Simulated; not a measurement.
# Pr4Pt2P4F2, revPBE: a self-consistent calculation at fixed positions

Program: an electronic-structure code (development build), plane waves with its own PAW datasets. The cell is a known structure type with other elements put in, at an estimated volume. It was generated, and needn't be a real material.

## Input

Lengths are in Å, energies in eV and positions fractional. Keys for the starting density, mixing and convergence are left out.

```yaml
crystal:
  lattice:
    - [0.0, 4.18335, 0.0]
    - [7.439134, -2.091675, 0.0]
    - [-1.00835, 2.091675, -7.42913]
  atoms:
    - { symbol: Pr, position: [0.13209, 0.95247, 0.68829] }
    - { symbol: Pr, position: [0.86791, 0.04753, 0.31171] }
    - { symbol: Pr, position: [0.17322, 0.61468, 0.26824] }
    - { symbol: Pr, position: [0.82678, 0.38532, 0.73176] }
    - { symbol: Pt, position: [0.4117, 0.69816, 0.87476] }
    - { symbol: Pt, position: [0.5883, 0.30184, 0.12524] }
    - { symbol: P, position: [0.1487, 0.2689, 0.9715] }
    - { symbol: P, position: [0.8513, 0.7311, 0.0285] }
    - { symbol: P, position: [0.5495, 0.646, 0.547] }
    - { symbol: P, position: [0.4505, 0.354, 0.453] }
    - { symbol: F, position: [0.277, 0.9241, 0.3701] }
    - { symbol: F, position: [0.723, 0.0759, 0.6299] }
kpoints:
  mp_grid: { grid: [5, 3, 3], shift: [0.5, 0.0, 0.0] }
magnetization:
  spin_polarized: false
scf:
  occupations: { method: cold, width: 0.0242 }
  lower_state_search: "off"
hamiltonian:
  pseudopotentials: { kind: paw }
  xc: revpbe
basis:
  ecutwfc: 420
```

## Result

- Free energy: -57496.2153 eV per cell, -4791.3513 eV per atom (its zero depends on the PAW datasets)
- Energy extrapolated to zero smearing: -57496.2144 eV per cell
- Valence electrons: 122
- k-points at the start of the run: 23
- Spin: not polarised

Electrons near each atom are the smooth valence density's integral over a sphere (radii in Å: Pr 1.40, Pt 1.40, P 1.39, F 0.96). The spheres may overlap, only waves up to 11 Å⁻¹ are summed, and the values aren't ionic charges.

| Atom | Electrons |
|---|---|
| Pr 1 | 10.47 |
| Pr 2 | 10.47 |
| Pr 3 | 10.48 |
| Pr 4 | 10.48 |
| Pt 5 | 17.15 |
| Pt 6 | 17.15 |
| P 7 | 4.77 |
| P 8 | 4.77 |
| P 9 | 4.79 |
| P 10 | 4.79 |
| F 11 | 6.79 |
| F 12 | 6.79 |

Long-wave Fourier components of the smooth valence density, as its integral over the cell times exp(-iG·r), in electrons:

| h k l | d, Å | Re | Im |
|---|---|---|---|
| 0 0 1 | 7.429 | 3.62 | 0.00 |
| 0 1 0 | 7.372 | -0.46 | 0.00 |
| 0 1 -1 | 5.625 | -7.47 | 0.00 |
| 0 1 1 | 4.913 | -25.0 | 0.00 |
| 1 0 0 | 3.921 | -9.08 | 0.00 |
| 1 -1 1 | 3.921 | -9.08 | 0.00 |
| 1 0 1 | 3.849 | -12.2 | 0.00 |
| 1 -1 0 | 3.849 | -12.2 | 0.00 |
| 0 0 2 | 3.715 | -16.0 | 0.00 |
| 0 2 0 | 3.686 | -6.25 | 0.00 |
| 0 1 -2 | 3.513 | 21.3 | 0.00 |
| 0 2 -1 | 3.494 | -24.0 | 0.00 |
| 1 0 -1 | 3.181 | -8.87 | 0.00 |
| 1 -1 2 | 3.181 | -8.87 | 0.00 |

This state isn't known to be the ground state.
